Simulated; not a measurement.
# WSr2O6Zn, r2SCAN: a self-consistent calculation at fixed positions

Program: an electronic-structure code (development build), plane waves with its own PAW datasets. The cell is a known structure type with other elements put in, at an estimated volume. It was generated, and needn't be a real material.

## Input

Lengths are in Å, energies in eV and positions fractional. Keys for the starting density, mixing and convergence are left out.

```yaml
crystal:
  lattice:
    - [0.0, 3.972901, 3.972901]
    - [3.972901, 0.0, 3.972901]
    - [3.972901, 3.972901, 0.0]
  atoms:
    - { symbol: W, position: [0.0, 0.0, 0.0] }
    - { symbol: Sr, position: [0.25, 0.25, 0.25] }
    - { symbol: Sr, position: [0.75, 0.75, 0.75] }
    - { symbol: O, position: [0.75, 0.25, 0.25] }
    - { symbol: O, position: [0.25, 0.75, 0.25] }
    - { symbol: O, position: [0.25, 0.75, 0.75] }
    - { symbol: O, position: [0.75, 0.25, 0.75] }
    - { symbol: O, position: [0.25, 0.25, 0.75] }
    - { symbol: O, position: [0.75, 0.75, 0.25] }
    - { symbol: Zn, position: [0.5, 0.5, 0.5] }
kpoints:
  mp_grid: { grid: [4, 4, 4], shift: [0.0, 0.0, 0.0] }
magnetization:
  spin_polarized: false
scf:
  occupations: { method: fermi_dirac }
  lower_state_search: "off"
hamiltonian:
  pseudopotentials: { kind: paw }
  xc: r2scan
basis:
  ecutwfc: 500
```

## Result

- Free energy: -24255.3775 eV per cell, -2425.5377 eV per atom (its zero depends on the PAW datasets)
- Energy extrapolated to zero smearing: -24255.3775 eV per cell
- Valence electrons: 82
- k-points at the start of the run: 8
- Spin: not polarised

Electrons near each atom are the smooth valence density's integral over a sphere (radii in Å: W 1.40, Sr 1.40, O 0.95, Zn 1.40). The spheres may overlap, only waves up to 11 Å⁻¹ are summed, and the values aren't ionic charges.

| Atom | Electrons |
|---|---|
| W 1 | 12.94 |
| Sr 2 | 8.00 |
| Sr 3 | 8.00 |
| O 4 | 5.75 |
| O 5 | 5.75 |
| O 6 | 5.75 |
| O 7 | 5.75 |
| O 8 | 5.75 |
| O 9 | 5.75 |
| Zn 10 | 12.15 |

Long-wave Fourier components of the smooth valence density, as its integral over the cell times exp(-iG·r), in electrons:

| h k l | d, Å | Re | Im |
|---|---|---|---|
| 1 1 0 | 3.973 | 16.8 | 0.00 |
| 0 1 1 | 3.973 | 16.8 | 0.00 |
| 1 0 1 | 3.973 | 16.8 | 0.00 |
| 1 -1 0 | 2.809 | 14.5 | 0.00 |
| 1 2 1 | 2.809 | 14.5 | 0.00 |
| 2 1 1 | 2.809 | 14.5 | 0.00 |
| 0 1 -1 | 2.809 | 14.5 | 0.00 |
| 1 0 -1 | 2.809 | 14.5 | 0.00 |
| 1 1 2 | 2.809 | 14.5 | 0.00 |
| 0 2 1 | 2.396 | -2.11 | 0.00 |
| 1 1 -1 | 2.396 | -2.11 | 0.00 |
| 1 2 0 | 2.396 | -2.11 | 0.00 |
| 1 2 2 | 2.396 | -2.11 | 0.00 |
| 1 -1 1 | 2.396 | -2.11 | 0.00 |

This state isn't known to be the ground state.
